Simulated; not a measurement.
# La4Hf4, r2SCAN: a self-consistent calculation at fixed positions

Program: an electronic-structure code (development build), plane waves with its own PAW datasets. The cell is a known structure type with other elements put in, at an estimated volume. It was generated, and needn't be a real material.

## Input

Lengths are in Å, energies in eV and positions fractional. Keys for the starting density, mixing and convergence are left out.

```yaml
crystal:
  lattice:
    - [-3.665625, 3.665625, 3.665625]
    - [3.665625, -3.665625, 3.665625]
    - [3.665625, 3.665625, -3.665625]
  atoms:
    - { symbol: La, position: [0.0694, 0.0694, 0.0694] }
    - { symbol: La, position: [0.5, 0.0, 0.4306] }
    - { symbol: La, position: [0.4306, 0.5, 0.0] }
    - { symbol: La, position: [0.0, 0.4306, 0.5] }
    - { symbol: Hf, position: [0.588, 0.588, 0.588] }
    - { symbol: Hf, position: [0.5, 0.0, 0.912] }
    - { symbol: Hf, position: [0.912, 0.5, 0.0] }
    - { symbol: Hf, position: [0.0, 0.912, 0.5] }
kpoints:
  mp_grid: { grid: [4, 4, 4], shift: [0.5, 0.5, 0.5] }
magnetization:
  spin_polarized: false
scf:
  occupations: { method: fermi_dirac, width: 0.0102 }
  lower_state_search: "off"
hamiltonian:
  pseudopotentials: { kind: paw }
  xc: r2scan
basis:
  ecutwfc: 500
```

## Result

- Free energy: -87986.8955 eV per cell, -10998.3619 eV per atom (its zero depends on the PAW datasets)
- Energy extrapolated to zero smearing: -87986.8925 eV per cell
- Valence electrons: 148
- k-points at the start of the run: 7
- Spin: not polarised

Electrons near each atom are the smooth valence density's integral over a sphere (radii in Å: La 1.40, Hf 1.40). The spheres may overlap, only waves up to 11 Å⁻¹ are summed, and the values aren't ionic charges.

| Atom | Electrons |
|---|---|
| La 1 | 8.53 |
| La 2 | 8.53 |
| La 3 | 8.53 |
| La 4 | 8.53 |
| Hf 5 | 24.08 |
| Hf 6 | 24.08 |
| Hf 7 | 24.08 |
| Hf 8 | 24.08 |

Long-wave Fourier components of the smooth valence density, as its integral over the cell times exp(-iG·r), in electrons:

| h k l | d, Å | Re | Im |
|---|---|---|---|
| 0 0 1 | 5.184 | 0.00 | 17.1 |
| 0 1 0 | 5.184 | 0.00 | 17.1 |
| 0 1 -1 | 5.184 | 0.00 | -17.1 |
| 1 0 0 | 5.184 | 0.00 | 17.1 |
| 1 0 -1 | 5.184 | 0.00 | 17.1 |
| 1 -1 0 | 5.184 | 0.00 | -17.1 |
| 1 1 -1 | 3.666 | -46.8 | 0.00 |
| 1 -1 1 | 3.666 | -46.8 | 0.00 |
| 1 -1 -1 | 3.666 | -46.8 | 0.00 |
| 0 1 1 | 2.993 | -11.0 | -18.6 |
| 0 1 -2 | 2.993 | -11.0 | -18.6 |
| 0 2 -1 | 2.993 | 11.0 | -18.6 |
| 1 0 1 | 2.993 | -11.0 | -18.6 |
| 1 0 -2 | 2.993 | 11.0 | 18.6 |

This state isn't known to be the ground state.
